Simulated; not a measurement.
# Sn2Mn2Cu4NiBr2, r2SCAN: a self-consistent calculation at fixed positions

Program: an electronic-structure code (development build), plane waves with its own PAW datasets. The cell is a stack of two films. It was generated, and needn't be a real material.

## Input

Lengths are in Å, energies in eV and positions fractional. Keys for the starting density, mixing and convergence are left out.

```yaml
crystal:
  lattice:
    - [4.121565, 0.120344, 0.110385]
    - [-2.165001, -3.640197, -0.02155]
    - [0.390535, -0.137439, 14.227334]
  atoms:
    - { symbol: Sn, position: [0.841993, 0.453373, 0.257912] }
    - { symbol: Sn, position: [0.176637, 0.173925, 0.566603] }
    - { symbol: Mn, position: [0.253285, 0.217868, 0.116697] }
    - { symbol: Mn, position: [0.568285, 0.791994, 0.38624] }
    - { symbol: Cu, position: [0.5002, 0.799072, 0.165211] }
    - { symbol: Cu, position: [0.93881, 0.518334, 0.450738] }
    - { symbol: Cu, position: [0.911025, 0.499726, 0.038463] }
    - { symbol: Cu, position: [0.105074, 0.125781, 0.30849] }
    - { symbol: Ni, position: [0.259399, 0.606079, 0.661881] }
    - { symbol: Br, position: [0.282003, 0.559806, 0.934179] }
    - { symbol: Br, position: [0.62906, 0.234753, 0.735474] }
kpoints:
  mp_grid: { grid: [5, 5, 2], shift: [0.0, 0.5, 0.0] }
magnetization:
  spin_polarized: false
scf:
  occupations: { method: gaussian, width: 0.2124 }
  lower_state_search: "off"
hamiltonian:
  pseudopotentials: { kind: paw }
  xc: r2scan
basis:
  ecutwfc: 500
```

## Result

- Free energy: -57832.3819 eV per cell, -5257.4893 eV per atom (its zero depends on the PAW datasets)
- Energy extrapolated to zero smearing: -57832.2179 eV per cell
- Valence electrons: 166
- k-points at the start of the run: 26
- Spin: not polarised

Electrons near each atom are the smooth valence density's integral over a sphere (radii in Å: Sn 1.40, Mn 1.40, Cu 1.40, Ni 1.38, Br 1.40). The spheres may overlap, only waves up to 11 Å⁻¹ are summed, and the values aren't ionic charges.

| Atom | Electrons |
|---|---|
| Sn 1 | 12.48 |
| Sn 2 | 12.32 |
| Mn 3 | 14.41 |
| Mn 4 | 14.53 |
| Cu 5 | 18.76 |
| Cu 6 | 18.54 |
| Cu 7 | 18.89 |
| Cu 8 | 19.06 |
| Ni 9 | 17.73 |
| Br 10 | 6.43 |
| Br 11 | 6.12 |

Long-wave Fourier components of the smooth valence density, as its integral over the cell times exp(-iG·r), in electrons:

| h k l | d, Å | Re | Im |
|---|---|---|---|
| 0 0 1 | 14.209 | -13.9 | -46.8 |
| 0 0 2 | 7.105 | -1.51 | -21.4 |
| 0 0 3 | 4.737 | 17.0 | -16.0 |
| 1 -1 0 | 3.659 | -13.0 | 17.5 |
| 1 -1 1 | 3.576 | -4.19 | -17.9 |
| 0 1 0 | 3.575 | -29.5 | 1.16 |
| 0 0 4 | 3.552 | -12.6 | 6.15 |
| 1 -1 -1 | 3.511 | -5.78 | 4.37 |
| 0 1 1 | 3.485 | -4.07 | -11.9 |
| 1 0 0 | 3.477 | 18.7 | -17.9 |
| 0 1 -1 | 3.449 | -1.61 | 7.12 |
| 1 0 1 | 3.422 | 2.92 | -0.15 |
| 1 0 -1 | 3.333 | -21.7 | 10.5 |
| 1 -1 2 | 3.304 | -4.68 | -11.9 |

This state isn't known to be the ground state.
